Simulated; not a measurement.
# PrGa2Re2, a composed functional +U: a self-consistent calculation at fixed positions

Program: an electronic-structure code (development build), plane waves with its own PAW datasets. The cell is a known structure type with other elements put in, at an estimated volume. It was generated, and needn't be a real material.

## Input

Lengths are in Å, energies in eV and positions fractional. Keys for the starting density, mixing and convergence are left out.

```yaml
crystal:
  lattice:
    - [0.0, 4.289924, 0.0]
    - [4.289924, 0.0, 0.0]
    - [2.144962, 2.144962, -5.095558]
  atoms:
    - { symbol: Pr, position: [0.0, 0.0, 0.0] }
    - { symbol: Ga, position: [0.3697, 0.3697, 0.2606] }
    - { symbol: Ga, position: [0.6303, 0.6303, 0.7394] }
    - { symbol: Re, position: [0.75, 0.25, 0.5] }
    - { symbol: Re, position: [0.25, 0.75, 0.5] }
kpoints:
  mp_grid: { grid: [5, 5, 4], shift: [0.0, 0.0, 0.5] }
magnetization:
  spin_polarized: false
scf:
  occupations: { method: gaussian, width: 0.0236 }
hamiltonian:
  pseudopotentials: { kind: paw }
  xc: { exchange: r2scan, correlation: pbesol }
  hubbard:
    projectors: all-electron-ortho-atomic
    sites: [{ species: Ga, l: d, u_eff: 6.86 }]
basis:
  ecutwfc: 500
```

## Result

- Free energy: -36334.7853 eV per cell, -7266.9571 eV per atom (its zero depends on the PAW datasets)
- Energy extrapolated to zero smearing: -36334.7833 eV per cell
- Valence electrons: 69
- k-points at the start of the run: 50 (the crystal's symmetry wasn't imposed)
- Spin: not polarised

Electrons near each atom are the smooth valence density's integral over a sphere (radii in Å: Pr 1.40, Ga 1.40, Re 1.40). The spheres may overlap, only waves up to 11 Å⁻¹ are summed, and the values aren't ionic charges.

| Atom | Electrons |
|---|---|
| Pr 1 | 10.35 |
| Ga 2 | 12.76 |
| Ga 3 | 12.76 |
| Re 4 | 13.72 |
| Re 5 | 13.72 |

Eigenvalues of the Hubbard occupation matrices (for one spin):

- Ga 2 3d: 1.00 1.00 1.00 1.00 1.00
- Ga 3 3d: 1.00 1.00 1.00 1.00 1.00

Long-wave Fourier components of the smooth valence density, as its integral over the cell times exp(-iG·r), in electrons:

| h k l | d, Å | Re | Im |
|---|---|---|---|
| 0 0 1 | 5.096 | -16.4 | 0.00 |
| 0 1 0 | 3.954 | -6.54 | 0.00 |
| 0 1 1 | 3.954 | -6.54 | 0.00 |
| 1 0 0 | 3.954 | -6.54 | 0.00 |
| 1 0 1 | 3.954 | -6.54 | 0.00 |
| 1 1 1 | 3.033 | 7.36 | 0.00 |
| 1 -1 0 | 3.033 | 7.36 | 0.00 |
| 0 1 2 | 2.663 | 17.7 | 0.00 |
| 0 1 -1 | 2.663 | 17.7 | 0.00 |
| 1 0 2 | 2.663 | 17.8 | 0.00 |
| 1 0 -1 | 2.663 | 17.8 | 0.00 |
| 1 1 0 | 2.607 | 17.2 | 0.00 |
| 1 1 2 | 2.607 | 17.2 | 0.00 |
| 1 -1 1 | 2.607 | 17.2 | 0.00 |

This state isn't known to be the ground state.
